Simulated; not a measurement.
# GaV4Se8, a composed functional: a self-consistent calculation at fixed positions

Program: an electronic-structure code (development build), plane waves with its own PAW datasets. The cell matches entry 1526225 of the Crystallography Open Database, at 1.045 times its volume per atom.

## Input

Lengths are in Å, energies in eV and positions fractional. Keys for the starting density, mixing and convergence are left out.

```yaml
crystal:
  lattice:
    - [0.0, 5.142487, 5.142487]
    - [5.142487, 0.0, 5.142487]
    - [5.142487, 5.142487, 0.0]
  atoms:
    - { symbol: Ga, position: [0.0, 0.0, 0.0] }
    - { symbol: V, position: [0.6034, 0.6034, 0.6034] }
    - { symbol: V, position: [0.1898, 0.6034, 0.6034] }
    - { symbol: V, position: [0.6034, 0.6034, 0.1898] }
    - { symbol: V, position: [0.6034, 0.1898, 0.6034] }
    - { symbol: Se, position: [0.3678, 0.3678, 0.3678] }
    - { symbol: Se, position: [0.8966, 0.3678, 0.3678] }
    - { symbol: Se, position: [0.3678, 0.3678, 0.8966] }
    - { symbol: Se, position: [0.3678, 0.8966, 0.3678] }
    - { symbol: Se, position: [0.8637, 0.8637, 0.8637] }
    - { symbol: Se, position: [0.4089, 0.8637, 0.8637] }
    - { symbol: Se, position: [0.8637, 0.8637, 0.4089] }
    - { symbol: Se, position: [0.8637, 0.4089, 0.8637] }
kpoints:
  mp_grid: { grid: [3, 3, 3], shift: [0.0, 0.0, 0.0] }
magnetization:
  spin_polarized: false
scf:
  occupations: { method: fermi_dirac }
  lower_state_search: "off"
hamiltonian:
  pseudopotentials: { kind: paw }
  xc: { exchange: r2scan, correlation: pbe }
basis:
  ecutwfc: 500
```

## Result

- Free energy: -59288.8404 eV per cell, -4560.6800 eV per atom (its zero depends on the PAW datasets)
- Energy extrapolated to zero smearing: -59288.6667 eV per cell
- Valence electrons: 193
- k-points at the start of the run: 4
- Spin: not polarised

Electrons near each atom are the smooth valence density's integral over a sphere (radii in Å: Ga 1.40, V 1.40, Se 1.40). The spheres may overlap, only waves up to 11 Å⁻¹ are summed, and the values aren't ionic charges.

| Atom | Electrons |
|---|---|
| Ga 1 | 12.16 |
| V 2 | 12.10 |
| V 3 | 12.10 |
| V 4 | 12.10 |
| V 5 | 12.10 |
| Se 6 | 15.16 |
| Se 7 | 15.16 |
| Se 8 | 15.16 |
| Se 9 | 15.16 |
| Se 10 | 15.12 |
| Se 11 | 15.12 |
| Se 12 | 15.12 |
| Se 13 | 15.12 |

Long-wave Fourier components of the smooth valence density, as its integral over the cell times exp(-iG·r), in electrons:

| h k l | d, Å | Re | Im |
|---|---|---|---|
| 0 0 1 | 5.938 | -12.8 | 11.6 |
| 0 1 0 | 5.938 | -12.8 | 11.6 |
| 1 0 0 | 5.938 | -12.8 | 11.6 |
| 1 1 1 | 5.938 | -12.8 | -11.6 |
| 0 1 1 | 5.143 | 10.0 | 0.00 |
| 1 0 1 | 5.143 | 10.0 | 0.00 |
| 1 1 0 | 5.143 | 10.0 | 0.00 |
| 0 1 -1 | 3.636 | 13.8 | 0.00 |
| 1 0 -1 | 3.636 | 13.8 | 0.00 |
| 1 1 2 | 3.636 | 13.8 | 0.00 |
| 1 2 1 | 3.636 | 13.8 | 0.00 |
| 1 -1 0 | 3.636 | 13.8 | 0.00 |
| 2 1 1 | 3.636 | 13.8 | 0.00 |
| 0 1 2 | 3.101 | 17.1 | 10.6 |

This state isn't known to be the ground state.
